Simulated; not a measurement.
# Sb4Ti2, a composed functional: a self-consistent calculation at fixed positions

Program: an electronic-structure code (development build), plane waves with its own PAW datasets. The cell is strained, with displaced atoms. It was generated, and needn't be a real material.

## Input

Lengths are in Å, energies in eV and positions fractional. Keys for the starting density, mixing and convergence are left out.

```yaml
crystal:
  lattice:
    - [-3.334483, 3.288144, 2.770937]
    - [3.440163, -3.211434, 2.804099]
    - [3.329012, 3.205962, -2.683124]
  atoms:
    - { symbol: Sb, position: [0.635862, 0.159948, 0.793078] }
    - { symbol: Sb, position: [0.167672, 0.357197, 0.490921] }
    - { symbol: Sb, position: [0.337232, 0.868178, 0.228233] }
    - { symbol: Sb, position: [0.787543, 0.651323, 0.471902] }
    - { symbol: Ti, position: [0.239882, 0.263718, 0.972167] }
    - { symbol: Ti, position: [0.7716, 0.749069, 0.993567] }
kpoints:
  mp_grid: { grid: [3, 3, 2], shift: [0, 0, 0] }
magnetization:
  spin_polarized: false
scf:
  occupations: { method: gaussian, width: 0.086 }
hamiltonian:
  pseudopotentials: { kind: paw }
  xc: { exchange: pbesol, correlation: pbesol, exx: { coeff: 0.413 } }
basis:
  ecutwfc: 420
```

## Result

The hybrid ran on the mesh above. Its free energy and density were then corrected to a 4×4×4 mesh, by adding the change that a PBEsol run showed between the two meshes.

- Free energy: -30770.5904 eV per cell, -5128.4317 eV per atom (its zero depends on the PAW datasets)
- Valence electrons: 84
- k-points at the start of the run: 10
- Spin: not polarised

Electrons near each atom are the smooth valence density's integral over a sphere (radii in Å: Sb 1.40, Ti 1.40). The spheres may overlap, only waves up to 11 Å⁻¹ are summed, and the values aren't ionic charges.

| Atom | Electrons |
|---|---|
| Sb 1 | 13.29 |
| Sb 2 | 13.23 |
| Sb 3 | 13.26 |
| Sb 4 | 13.24 |
| Ti 5 | 10.98 |
| Ti 6 | 11.02 |

Long-wave Fourier components of the smooth valence density, as its integral over the cell times exp(-iG·r), in electrons:

| h k l | d, Å | Re | Im |
|---|---|---|---|
| 1 -1 0 | 4.690 | 7.74 | -1.97 |
| 0 0 1 | 4.679 | 0.42 | -0.98 |
| 0 1 0 | 4.380 | -0.79 | -0.84 |
| 1 0 0 | 4.286 | -3.20 | -0.04 |
| 1 0 -1 | 4.225 | 5.91 | 1.97 |
| 0 1 -1 | 4.172 | -4.35 | -1.12 |
| 1 -1 -1 | 3.383 | 3.30 | -2.96 |
| 1 -1 1 | 3.246 | 0.42 | -1.88 |
| 1 1 -1 | 2.785 | 19.7 | 3.49 |
| 0 1 1 | 2.691 | 25.0 | -1.28 |
| 1 -2 0 | 2.666 | -27.8 | -5.74 |
| 1 0 1 | 2.633 | -17.0 | -1.37 |
| 2 -1 -1 | 2.622 | -23.3 | -6.73 |
| 2 -1 0 | 2.602 | 26.4 | 6.85 |

This state isn't known to be the ground state.
